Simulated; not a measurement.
# Ca2Ni2Ge2Pb2, r2SCAN0: a self-consistent calculation at fixed positions

Program: an electronic-structure code (development build), plane waves with its own PAW datasets. The cell is a known structure type with other elements put in, at an estimated volume. It was generated, and needn't be a real material.

## Input

Lengths are in Å, energies in eV and positions fractional. Keys for the starting density, mixing and convergence are left out.

```yaml
crystal:
  lattice:
    - [4.502011, 0.0, 0.0]
    - [0.0, 4.502011, 0.0]
    - [0.0, 0.0, 8.73461]
  atoms:
    - { symbol: Ca, position: [0.25, 0.25, 0.15473] }
    - { symbol: Ca, position: [0.75, 0.75, 0.84527] }
    - { symbol: Ni, position: [0.75, 0.25, 0.5] }
    - { symbol: Ni, position: [0.25, 0.75, 0.5] }
    - { symbol: Ge, position: [0.25, 0.25, 0.65441] }
    - { symbol: Ge, position: [0.75, 0.75, 0.34559] }
    - { symbol: Pb, position: [0.75, 0.25, 0.0] }
    - { symbol: Pb, position: [0.25, 0.75, 0.0] }
kpoints:
  mp_grid: { grid: [3, 3, 1], shift: [0, 0, 0] }
magnetization:
  spin_polarized: false
scf:
  occupations: { method: fermi_dirac }
hamiltonian:
  pseudopotentials: { kind: paw }
  xc: r2scan0
basis:
  ecutwfc: 500
```

## Result

The hybrid ran on the mesh above. Its free energy and density were then corrected to a 4×4×2 mesh, by adding the change that an r2SCAN run showed between the two meshes.

- Free energy: -47761.4307 eV per cell, -5970.1788 eV per atom (its zero depends on the PAW datasets)
- Valence electrons: 112
- k-points at the start of the run: 3
- Spin: not polarised

Electrons near each atom are the smooth valence density's integral over a sphere (radii in Å: Ca 1.40, Ni 1.38, Ge 1.40, Pb 1.40). The spheres may overlap, only waves up to 11 Å⁻¹ are summed, and the values aren't ionic charges.

| Atom | Electrons |
|---|---|
| Ca 1 | 8.87 |
| Ca 2 | 8.87 |
| Ni 3 | 17.38 |
| Ni 4 | 17.38 |
| Ge 5 | 12.68 |
| Ge 6 | 12.68 |
| Pb 7 | 12.49 |
| Pb 8 | 12.49 |

Long-wave Fourier components of the smooth valence density, as its integral over the cell times exp(-iG·r), in electrons:

| h k l | d, Å | Re | Im |
|---|---|---|---|
| 0 0 1 | 8.735 | -13.8 | 0.00 |
| 0 0 2 | 4.367 | 38.2 | 0.00 |
| 0 1 1 | 4.002 | 6.99 | 0.00 |
| 0 1 -1 | 4.002 | -6.99 | 0.00 |
| 1 0 1 | 4.002 | 6.99 | 0.00 |
| 1 0 -1 | 4.002 | -6.99 | 0.00 |
| 1 1 0 | 3.183 | 12.6 | 0.00 |
| 1 -1 0 | 3.183 | -12.6 | 0.00 |
| 0 1 2 | 3.135 | -29.2 | 0.00 |
| 0 1 -2 | 3.135 | 29.2 | 0.00 |
| 1 0 2 | 3.135 | -29.2 | 0.00 |
| 1 0 -2 | 3.135 | 29.2 | 0.00 |
| 1 1 1 | 2.991 | -7.85 | 0.00 |
| 1 1 -1 | 2.991 | -7.85 | 0.00 |

This state isn't known to be the ground state.
